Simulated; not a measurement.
# Br2Pd, PBE: a self-consistent calculation at fixed positions

Program: an electronic-structure code (development build), plane waves with its own PAW datasets. The cell is a known structure type with other elements put in, at an estimated volume. It was generated, and needn't be a real material.

## Input

Lengths are in Å, energies in eV and positions fractional. Keys for the starting density, mixing and convergence are left out.

```yaml
crystal:
  lattice:
    - [4.17241724, 0.0, 0.0]
    - [-2.08620862, 3.61342095, 0.0]
    - [0.0, 0.0, 5.6004601]
  atoms:
    - { symbol: Br, position: [0.3333, 0.6667, 0.25] }
    - { symbol: Br, position: [0.6667, 0.3333, 0.75] }
    - { symbol: Pd, position: [0.0, 0.0, 0.0] }
kpoints:
  mp_grid: { grid: [5, 5, 3], shift: [0.0, 0.0, 0.5] }
magnetization:
  spin_polarized: false
scf:
  occupations: { method: fermi_dirac }
  lower_state_search: "off"
hamiltonian:
  pseudopotentials: { kind: paw }
  xc: pbe
basis:
  ecutwfc: 420
```

## Result

- Free energy: -12539.5633 eV per cell, -4179.8544 eV per atom (its zero depends on the PAW datasets)
- Energy extrapolated to zero smearing: -12539.4793 eV per cell
- Valence electrons: 32
- k-points at the start of the run: 24
- Spin: not polarised

Electrons near each atom are the smooth valence density's integral over a sphere (radii in Å: Br 1.40, Pd 1.40). The spheres may overlap, only waves up to 11 Å⁻¹ are summed, and the values aren't ionic charges.

| Atom | Electrons |
|---|---|
| Br 1 | 5.94 |
| Br 2 | 5.94 |
| Pd 3 | 16.89 |

Long-wave Fourier components of the smooth valence density, as the integral over the cell of the density times exp(-iG·r), in electrons:

| h k l | d, Å | Re | Im |
|---|---|---|---|
| 0 0 1 | 5.601 | 15.6 | 0.00 |
| 1 0 0 | 3.613 | 9.38 | 0.00 |
| 0 1 0 | 3.613 | 9.38 | 0.00 |
| 1 -1 0 | 3.613 | 9.37 | 0.00 |
| 0 1 1 | 3.036 | 16.6 | 0.00 |
| 0 1 -1 | 3.036 | 6.73 | 0.00 |
| 1 0 1 | 3.036 | 6.73 | 0.00 |
| 1 0 -1 | 3.036 | 16.6 | 0.00 |
| 1 -1 1 | 3.036 | 16.6 | 0.00 |
| 1 -1 -1 | 3.036 | 6.73 | 0.00 |
| 0 0 2 | 2.800 | 6.14 | 0.00 |
| 0 1 2 | 2.213 | 9.77 | 0.00 |
| 0 1 -2 | 2.213 | 9.74 | 0.00 |
| 1 0 2 | 2.213 | 9.74 | 0.00 |

This state isn't known to be the ground state.
